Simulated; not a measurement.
# Li6CdSe, PBE: a self-consistent calculation at fixed positions

Program: an electronic-structure code (development build), plane waves with its own PAW datasets. The cell is a known structure type with other elements put in, then strained and with its atoms displaced. It was generated, and needn't be a real material.

## Input

Lengths are in Å, energies in eV and positions fractional. Keys for the starting density, mixing and convergence are left out.

```yaml
crystal:
  lattice:
    - [5.344693, -0.027264, 0.114301]
    - [-2.695958, 4.631707, -0.173474]
    - [-2.572291, 1.426163, 4.999219]
  atoms:
    - { symbol: Li, position: [0.279451, 0.102158, 0.754811] }
    - { symbol: Li, position: [0.919336, 0.368546, 0.737563] }
    - { symbol: Li, position: [0.604016, 0.771726, 0.759319] }
    - { symbol: Li, position: [0.733836, 0.909449, 0.212509] }
    - { symbol: Li, position: [0.05826, 0.557297, 0.236017] }
    - { symbol: Li, position: [0.370252, 0.231045, 0.232154] }
    - { symbol: Cd, position: [0.45597, 0.508766, 0.47845] }
    - { symbol: Se, position: [0.985776, 0.990547, 0.010121] }
kpoints:
  mp_grid: { grid: [4, 4, 4], shift: [0.0, 0.5, 0.5] }
magnetization:
  spin_polarized: false
scf:
  occupations: { method: fermi_dirac }
  lower_state_search: "off"
hamiltonian:
  pseudopotentials: { kind: paw }
  xc: pbe
basis:
  ecutwfc: 420
```

## Result

- Free energy: -14949.8678 eV per cell, -1868.7335 eV per atom (its zero depends on the PAW datasets)
- Energy extrapolated to zero smearing: -14949.8265 eV per cell
- Valence electrons: 54
- k-points at the start of the run: 32
- Spin: not polarised

Electrons near each atom are the smooth valence density's integral over a sphere (radii in Å: Li 1.40, Cd 1.40, Se 1.40). The spheres may overlap, only waves up to 11 Å⁻¹ are summed, and the values aren't ionic charges.

| Atom | Electrons |
|---|---|
| Li 1 | 3.21 |
| Li 2 | 3.12 |
| Li 3 | 3.52 |
| Li 4 | 3.66 |
| Li 5 | 3.35 |
| Li 6 | 3.58 |
| Cd 7 | 19.07 |
| Se 8 | 15.55 |

Long-wave Fourier components of the smooth valence density, as its integral over the cell times exp(-iG·r), in electrons:

| h k l | d, Å | Re | Im |
|---|---|---|---|
| 0 0 1 | 5.087 | -2.10 | -3.13 |
| 0 1 0 | 4.478 | -2.45 | 0.68 |
| 1 0 0 | 4.423 | -2.44 | -3.27 |
| 1 -1 -1 | 4.365 | -1.90 | -1.45 |
| 1 -1 0 | 4.078 | 28.1 | 6.54 |
| 1 0 -1 | 3.923 | 28.2 | 4.87 |
| 0 1 1 | 3.864 | 29.0 | 2.05 |
| 0 1 -1 | 3.015 | 24.1 | -1.33 |
| 1 0 1 | 2.955 | 22.3 | 5.34 |
| 1 -1 -2 | 2.862 | 22.9 | 1.78 |
| 1 -2 -1 | 2.675 | 17.4 | 4.50 |
| 2 -1 -1 | 2.671 | 17.4 | 7.73 |
| 1 1 0 | 2.655 | 15.3 | 3.71 |
| 1 -1 1 | 2.625 | -0.70 | -5.73 |

This state isn't known to be the ground state.
